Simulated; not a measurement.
# Nb12In4, PBE: a self-consistent calculation at fixed positions

Program: an electronic-structure code (development build), plane waves with its own PAW datasets. The cell matches entry 1538629 of the Crystallography Open Database, at 1.048 times its volume per atom.

## Input

Lengths are in Å, energies in eV and positions fractional. Keys for the starting density, mixing and convergence are left out.

```yaml
crystal:
  lattice:
    - [5.38739684, 5.38739684, 0.0]
    - [0.0, 5.38739684, 5.38739684]
    - [5.38739684, 0.0, 5.38739684]
  atoms:
    - { symbol: Nb, position: [0.375, 0.625, 0.875] }
    - { symbol: Nb, position: [0.875, 0.125, 0.375] }
    - { symbol: Nb, position: [0.125, 0.625, 0.375] }
    - { symbol: Nb, position: [0.625, 0.125, 0.875] }
    - { symbol: Nb, position: [0.125, 0.875, 0.625] }
    - { symbol: Nb, position: [0.625, 0.375, 0.125] }
    - { symbol: Nb, position: [0.375, 0.875, 0.125] }
    - { symbol: Nb, position: [0.875, 0.375, 0.625] }
    - { symbol: Nb, position: [0.375, 0.125, 0.625] }
    - { symbol: Nb, position: [0.875, 0.625, 0.125] }
    - { symbol: Nb, position: [0.125, 0.375, 0.875] }
    - { symbol: Nb, position: [0.625, 0.875, 0.375] }
    - { symbol: In, position: [0.0, 0.0, 0.0] }
    - { symbol: In, position: [0.5, 0.5, 0.5] }
    - { symbol: In, position: [0.25, 0.25, 0.25] }
    - { symbol: In, position: [0.75, 0.75, 0.75] }
kpoints:
  mp_grid: { grid: [3, 3, 3], shift: [0.0, 0.0, 0.0] }
magnetization:
  spin_polarized: false
scf:
  occupations: { method: fermi_dirac, width: 0.1495 }
hamiltonian:
  pseudopotentials: { kind: paw }
  xc: pbe
basis:
  ecutwfc: 420
```

## Result

- Free energy: -77019.1802 eV per cell, -4813.6988 eV per atom (its zero depends on the PAW datasets)
- Energy extrapolated to zero smearing: -77018.3724 eV per cell
- Valence electrons: 208
- k-points at the start of the run: 4
- Spin: not polarised

Electrons near each atom are the smooth valence density's integral over a sphere (radii in Å: Nb 1.40, In 1.40). The spheres may overlap, only waves up to 11 Å⁻¹ are summed, and the values aren't ionic charges.

| Atom | Electrons |
|---|---|
| Nb 1 | 11.32 |
| Nb 2 | 11.32 |
| Nb 3 | 11.32 |
| Nb 4 | 11.32 |
| Nb 5 | 11.32 |
| Nb 6 | 11.32 |
| Nb 7 | 11.32 |
| Nb 8 | 11.32 |
| Nb 9 | 11.32 |
| Nb 10 | 11.32 |
| Nb 11 | 11.32 |
| Nb 12 | 11.32 |
| In 13 | 11.76 |
| In 14 | 11.76 |
| In 15 | 11.76 |
| In 16 | 11.76 |

Long-wave Fourier components of the smooth valence density, as its integral over the cell times exp(-iG·r), in electrons:

| h k l | d, Å | Re | Im |
|---|---|---|---|
| 1 2 1 | 3.809 | 2.28 | 0.00 |
| 2 1 1 | 3.809 | 2.28 | 0.00 |
| 0 1 -1 | 3.809 | 2.28 | 0.00 |
| 1 0 -1 | 3.809 | 2.28 | 0.00 |
| 1 1 2 | 3.809 | 2.28 | 0.00 |
| 1 -1 0 | 3.809 | 2.28 | 0.00 |
| 0 2 2 | 2.694 | 51.2 | 0.00 |
| 2 0 2 | 2.694 | 51.2 | 0.00 |
| 2 2 0 | 2.694 | 51.2 | 0.00 |
| 3 1 2 | 2.409 | -40.3 | 0.00 |
| 1 2 3 | 2.409 | -40.3 | 0.00 |
| 1 2 -1 | 2.409 | 40.3 | 0.00 |
| 1 3 2 | 2.409 | 40.3 | 0.00 |
| 1 -2 -1 | 2.409 | -40.3 | 0.00 |

This state isn't known to be the ground state.
